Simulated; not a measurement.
# Ga3Pt5, a composed functional: a self-consistent calculation at fixed positions

Program: an electronic-structure code (development build), plane waves with its own PAW datasets. The cell is strained, with displaced atoms. It was generated, and needn't be a real material.

## Input

Lengths are in Å, energies in eV and positions fractional. Keys for the starting density, mixing and convergence are left out.

```yaml
crystal:
  lattice:
    - [3.974277, 3.661969, 0.007828]
    - [4.023716, -3.715335, -0.00273]
    - [-0.002506, -0.005603, -4.032417]
  atoms:
    - { symbol: Ga, position: [0.261995, 0.276888, 0.535494] }
    - { symbol: Ga, position: [0.757187, 0.749879, 0.424034] }
    - { symbol: Pt, position: [0.516284, 0.979133, 0.983383] }
    - { symbol: Pt, position: [0.976852, 0.501895, 0.956365] }
    - { symbol: Pt, position: [0.499203, 0.495641, 0.973042] }
    - { symbol: Ga, position: [0.976615, 0.999601, 0.001964] }
    - { symbol: Pt, position: [0.255019, 0.804547, 0.471398] }
    - { symbol: Pt, position: [0.756102, 0.186276, 0.470829] }
kpoints:
  mp_grid: { grid: [4, 4, 5], shift: [0.0, 0.5, 0.0] }
magnetization:
  spin_polarized: false
scf:
  occupations: { method: fermi_dirac }
  lower_state_search: "off"
hamiltonian:
  pseudopotentials: { kind: paw }
  xc:
    exchange: { pbe: { weight: 1.0, kappa: 0.539, mu: 0.2533 } }
    correlation: lyp
basis:
  ecutwfc: 420
```

## Result

- Free energy: -74100.5682 eV per cell, -9262.5710 eV per atom (its zero depends on the PAW datasets)
- Energy extrapolated to zero smearing: -74100.5262 eV per cell
- Valence electrons: 129
- k-points at the start of the run: 40
- Spin: not polarised

Electrons near each atom are the smooth valence density's integral over a sphere (radii in Å: Ga 1.40, Pt 1.40). The spheres may overlap, only waves up to 11 Å⁻¹ are summed, and the values aren't ionic charges.

| Atom | Electrons |
|---|---|
| Ga 1 | 12.24 |
| Ga 2 | 12.51 |
| Pt 3 | 17.32 |
| Pt 4 | 17.14 |
| Pt 5 | 17.15 |
| Ga 6 | 12.50 |
| Pt 7 | 17.12 |
| Pt 8 | 17.26 |

Long-wave Fourier components of the smooth valence density, as its integral over the cell times exp(-iG·r), in electrons:

| h k l | d, Å | Re | Im |
|---|---|---|---|
| 0 1 0 | 5.459 | 5.13 | 2.28 |
| 1 0 0 | 5.386 | -4.33 | 5.36 |
| 0 0 1 | 4.032 | 4.20 | -0.15 |
| 1 1 0 | 3.999 | 1.60 | 2.65 |
| 1 -1 0 | 3.688 | -6.06 | 4.12 |
| 0 1 1 | 3.245 | -2.29 | -4.15 |
| 0 1 -1 | 3.242 | -14.8 | 7.74 |
| 1 0 -1 | 3.233 | -8.22 | 5.49 |
| 1 0 1 | 3.224 | 3.59 | 4.41 |
| 1 1 -1 | 2.841 | -4.11 | 1.29 |
| 1 1 1 | 2.837 | -3.95 | -5.82 |
| 0 2 0 | 2.729 | 6.79 | 4.93 |
| 1 -1 -1 | 2.725 | 1.26 | 1.04 |
| 1 -1 1 | 2.718 | 1.44 | -0.58 |

This state isn't known to be the ground state.
